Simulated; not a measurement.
# Cu2MnN3, PBE +U with spin-orbit coupling: a self-consistent calculation at fixed positions

Program: an electronic-structure code (development build), plane waves with its own PAW datasets. The cell is a known structure type with other elements put in, then strained and with its atoms displaced. It was generated, and needn't be a real material.

## Input

Lengths are in Å, energies in eV and positions fractional. Keys for the starting density, mixing and convergence are left out.

```yaml
crystal:
  lattice:
    - [-0.038658, 3.030497, 0.016681]
    - [3.29923, -0.042086, -0.01798]
    - [1.660158, 1.464035, -5.337413]
  atoms:
    - { symbol: Cu, position: [0.376879, 0.343227, 0.294832], spin: 1, spin_axis: [0.28731, 0.25337, -0.92372] }
    - { symbol: Cu, position: [0.668887, 0.633971, 0.692981], spin: 1, spin_axis: [0.28731, 0.25337, -0.92372] }
    - { symbol: Mn, position: [0.037245, 0.053376, 0.977854], spin: 4.5, spin_axis: [0.28731, 0.25337, -0.92372] }
    - { symbol: "N", position: [0.992798, 0.533885, 0.996089] }
    - { symbol: "N", position: [0.146624, 0.167039, 0.663572] }
    - { symbol: "N", position: [0.801094, 0.834978, 0.317869] }
kpoints:
  mp_grid: { grid: [6, 6, 4], shift: [0.5, 0.5, 0.5] }
magnetization:
  noncollinear: true
  spin_orbit: true
scf:
  occupations: { method: fermi_dirac, width: 0.0251 }
hamiltonian:
  pseudopotentials: { kind: paw_fr }
  xc: pbe
  hubbard:
    projectors: all-electron-ortho-atomic
    sites:
      - { species: Cu, l: d, u_eff: 4.21 }
      - { species: Mn, l: d, u_eff: 4.34 }
basis:
  ecutwfc: 420
```

## Result

- Free energy: -18289.4479 eV per cell, -3048.2413 eV per atom (its zero depends on the PAW datasets)
- Energy extrapolated to zero smearing: -18289.4452 eV per cell
- Valence electrons: 68
- k-points at the start of the run: 144
- Spin: spinor wavefunctions
- Total spin moment of the cell: about (-0.1, 1.4, 0.0) μB

Electrons near each atom are the smooth valence density's integral over a sphere (radii in Å: Cu 1.40, Mn 1.40, N 1.02). The spheres may overlap, only waves up to 11 Å⁻¹ are summed, and the values aren't ionic charges. The spin moments are the program's own, under a smooth weight round each atom that overlaps its neighbours', so an atom can show some of a neighbour's spin and they needn't add up to the total.

| Atom | Electrons | Spin moment (x, y, z), μB |
|---|---|---|
| Cu 1 | 18.99 | 0.01, -0.13, 0.00 |
| Cu 2 | 18.96 | 0.01, -0.17, -0.01 |
| Mn 3 | 17.42 | -0.08, 2.27, 0.06 |
| N 4 | 5.35 | -0.01, 0.35, 0.01 |
| N 5 | 4.94 | 0.00, -0.09, 0.00 |
| N 6 | 4.79 | 0.00, -0.09, 0.00 |

Eigenvalues of the Hubbard occupation matrices (spin and orbital together):

- Cu 1 3d: 0.87 0.92 0.93 0.94 0.97 0.98 0.99 0.99 0.99 0.99
- Cu 2 3d: 0.88 0.92 0.95 0.96 0.97 0.97 0.98 0.98 0.99 0.99
- Mn 3 3d: 0.20 0.23 0.26 0.34 0.44 0.54 0.84 0.85 0.89 0.93

Long-wave Fourier components of the smooth valence density, as its integral over the cell times exp(-iG·r), in electrons:

| h k l | d, Å | Re | Im |
|---|---|---|---|
| 0 0 1 | 5.336 | 2.37 | 1.27 |
| 0 1 1 | 3.161 | -5.82 | -3.09 |
| 0 1 0 | 3.142 | -7.97 | -4.10 |
| 1 0 0 | 2.923 | -1.05 | 0.80 |
| 1 0 1 | 2.906 | 0.96 | 1.79 |
| 0 0 2 | 2.668 | -13.1 | 0.71 |
| 0 1 2 | 2.432 | 25.7 | 3.06 |
| 0 1 -1 | 2.406 | 24.3 | -2.24 |
| 1 0 -1 | 2.319 | 29.1 | -7.97 |
| 1 0 2 | 2.294 | 30.5 | -2.39 |
| 1 -1 0 | 2.260 | 35.1 | -4.29 |
| 1 1 1 | 2.204 | 34.1 | -2.89 |
| 1 -1 -1 | 2.093 | -3.83 | 0.82 |
| 1 -1 1 | 2.070 | -3.56 | 2.15 |

This state isn't known to be the ground state.
